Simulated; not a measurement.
# Se3Bi2, PBE: a self-consistent calculation at fixed positions

Program: an electronic-structure code (development build), plane waves with its own PAW datasets. The cell is strained, with displaced atoms. It was generated, and needn't be a real material.

## Input

Lengths are in Å, energies in eV and positions fractional. Keys for the starting density, mixing and convergence are left out.

```yaml
crystal:
  lattice:
    - [0.790299, -3.73777, -0.027657]
    - [0.938824, -1.77649, -3.27942]
    - [8.645235, 3.813289, -0.341662]
  atoms:
    - { symbol: Se, position: [0.434748, 0.779588, 0.607195] }
    - { symbol: Se, position: [0.566231, 0.218193, 0.402806] }
    - { symbol: Se, position: [0.031514, 0.95464, 0.000225] }
    - { symbol: Bi, position: [0.787961, 0.660083, 0.206173] }
    - { symbol: Bi, position: [0.237085, 0.365556, 0.824002] }
kpoints:
  mp_grid: { grid: [6, 6, 2], shift: [0.0, 0.5, 0.0] }
magnetization:
  spin_polarized: false
scf:
  occupations: { method: fermi_dirac }
  lower_state_search: "off"
hamiltonian:
  pseudopotentials: { kind: paw }
  xc: pbe
basis:
  ecutwfc: 420
```

## Result

- Free energy: -41199.6200 eV per cell, -8239.9240 eV per atom (its zero depends on the PAW datasets)
- Energy extrapolated to zero smearing: -41199.6021 eV per cell
- Valence electrons: 78
- k-points at the start of the run: 36
- Spin: not polarised

Electrons near each atom are the smooth valence density's integral over a sphere (radii in Å: Se 1.40, Bi 1.40). The spheres may overlap, only waves up to 11 Å⁻¹ are summed, and the values aren't ionic charges.

| Atom | Electrons |
|---|---|
| Se 1 | 14.94 |
| Se 2 | 14.97 |
| Se 3 | 15.31 |
| Bi 4 | 12.88 |
| Bi 5 | 12.86 |

Long-wave Fourier components of the smooth valence density, as its integral over the cell times exp(-iG·r), in electrons:

| h k l | d, Å | Re | Im |
|---|---|---|---|
| 0 0 1 | 9.059 | 0.70 | -0.18 |
| 0 0 2 | 4.529 | 4.89 | 2.46 |
| 1 1 0 | 3.317 | 1.41 | 3.42 |
| 1 0 -1 | 3.281 | 7.72 | -2.16 |
| 0 1 1 | 3.271 | 2.94 | 2.06 |
| 0 1 0 | 3.242 | 5.09 | 4.06 |
| 1 1 -1 | 3.203 | -3.94 | 0.28 |
| 1 0 0 | 3.159 | -6.88 | -2.34 |
| 1 1 1 | 3.034 | 8.30 | 3.72 |
| 0 0 3 | 3.020 | 5.05 | 3.24 |
| 1 0 -2 | 3.016 | 1.23 | -3.33 |
| 0 1 2 | 2.935 | 46.2 | -2.20 |
| 0 1 -1 | 2.872 | 4.94 | 3.13 |
| 1 1 -2 | 2.790 | 45.0 | 2.73 |

This state isn't known to be the ground state.
